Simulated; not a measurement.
# Re2Ru2, a composed functional: a self-consistent calculation at fixed positions

Program: an electronic-structure code (development build), plane waves with its own PAW datasets. The cell is a known structure type with other elements put in, at an estimated volume. It was generated, and needn't be a real material.

## Input

Lengths are in Å, energies in eV and positions fractional. Keys for the starting density, mixing and convergence are left out.

```yaml
crystal:
  lattice:
    - [4.37949657, 0.0, 0.0]
    - [0.0, 2.73160221, 0.0]
    - [0.0, 0.0, 4.66887392]
  atoms:
    - { symbol: Re, position: [0.25, 0.0, 0.182] }
    - { symbol: Re, position: [0.75, 0.0, 0.818] }
    - { symbol: Ru, position: [0.25, 0.5, 0.672] }
    - { symbol: Ru, position: [0.75, 0.5, 0.328] }
kpoints:
  mp_grid: { grid: [4, 7, 4], shift: [0.0, 0.0, 0.5] }
magnetization:
  spin_polarized: false
scf:
  occupations: { method: fermi_dirac, width: 0.0113 }
  lower_state_search: "off"
hamiltonian:
  pseudopotentials: { kind: paw }
  xc: { exchange: r2scan, correlation: pbe }
basis:
  ecutwfc: 500
```

## Result

- Free energy: -33537.8649 eV per cell, -8384.4662 eV per atom (its zero depends on the PAW datasets)
- Energy extrapolated to zero smearing: -33537.8642 eV per cell
- Valence electrons: 62
- k-points at the start of the run: 24
- Spin: not polarised

Electrons near each atom are the smooth valence density's integral over a sphere (radii in Å: Re 1.40, Ru 1.40). The spheres may overlap, only waves up to 11 Å⁻¹ are summed, and the values aren't ionic charges.

| Atom | Electrons |
|---|---|
| Re 1 | 13.93 |
| Re 2 | 13.93 |
| Ru 3 | 15.59 |
| Ru 4 | 15.59 |

Long-wave Fourier components of the smooth valence density, as its integral over the cell times exp(-iG·r), in electrons:

| h k l | d, Å | Re | Im |
|---|---|---|---|
| 0 0 1 | 4.669 | -2.52 | 0.00 |
| 1 0 1 | 3.194 | 2.04 | 0.00 |
| 1 0 -1 | 3.194 | -2.04 | 0.00 |
| 0 1 0 | 2.732 | -2.85 | 0.00 |
| 0 1 1 | 2.358 | 11.9 | 0.00 |
| 0 1 -1 | 2.358 | 11.9 | 0.00 |
| 0 0 2 | 2.334 | -15.8 | 0.00 |
| 2 0 0 | 2.190 | -23.8 | 0.00 |
| 1 1 1 | 2.076 | -19.5 | 0.00 |
| 1 1 -1 | 2.076 | 19.5 | 0.00 |
| 1 -1 1 | 2.076 | -19.5 | 0.00 |
| 1 -1 -1 | 2.076 | 19.5 | 0.00 |
| 1 0 2 | 2.060 | -17.2 | 0.00 |
| 1 0 -2 | 2.060 | 17.2 | 0.00 |

This state isn't known to be the ground state.
